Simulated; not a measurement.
# InTl, r2SCAN: a self-consistent calculation at fixed positions

Program: an electronic-structure code (development build), plane waves with its own PAW datasets. The cell is a known structure type with other elements put in, then strained and with its atoms displaced. It was generated, and needn't be a real material.

## Input

Lengths are in Å, energies in eV and positions fractional. Keys for the starting density, mixing and convergence are left out.

```yaml
crystal:
  lattice:
    - [4.019629, 0.072352, 0.032437]
    - [0.072352, 4.047539, 0.017044]
    - [0.032437, 0.017044, 4.066483]
  atoms:
    - { symbol: In, position: [0.043163, 0.991777, 0.023615] }
    - { symbol: Tl, position: [0.504993, 0.514687, 0.499769] }
kpoints:
  mp_grid: { grid: [5, 5, 5], shift: [0.0, 0.5, 0.5] }
magnetization:
  spin_polarized: false
scf:
  occupations: { method: fermi_dirac, width: 0.0496 }
  lower_state_search: "off"
hamiltonian:
  pseudopotentials: { kind: paw }
  xc: r2scan
basis:
  ecutwfc: 500
```

## Result

- Free energy: -17070.2169 eV per cell, -8535.1085 eV per atom (its zero depends on the PAW datasets)
- Energy extrapolated to zero smearing: -17070.2113 eV per cell
- Valence electrons: 26
- k-points at the start of the run: 63
- Spin: not polarised

Electrons near each atom are the smooth valence density's integral over a sphere (radii in Å: In 1.40, Tl 1.40). The spheres may overlap, only waves up to 11 Å⁻¹ are summed, and the values aren't ionic charges.

| Atom | Electrons |
|---|---|
| In 1 | 11.28 |
| Tl 2 | 11.21 |

Long-wave Fourier components of the smooth valence density, as its integral over the cell times exp(-iG·r), in electrons:

| h k l | d, Å | Re | Im |
|---|---|---|---|
| 0 0 1 | 4.066 | 0.29 | -1.39 |
| 0 1 0 | 4.045 | 0.42 | 1.30 |
| 1 0 0 | 4.017 | 0.05 | -2.21 |
| 1 1 0 | 2.903 | 13.8 | -2.42 |
| 1 0 1 | 2.881 | 13.2 | -3.16 |
| 0 1 1 | 2.879 | 13.8 | -1.30 |
| 0 1 -1 | 2.857 | 13.5 | 0.82 |
| 1 0 -1 | 2.835 | 13.6 | -1.09 |
| 1 -1 0 | 2.801 | 13.1 | -1.85 |
| 1 1 1 | 2.382 | 0.46 | -1.51 |
| 1 1 -1 | 2.344 | 0.85 | 0.21 |
| 1 -1 1 | 2.313 | 0.22 | -2.91 |
| 1 -1 -1 | 2.301 | 0.77 | -1.29 |
| 0 0 2 | 2.033 | 8.62 | -1.42 |

This state isn't known to be the ground state.
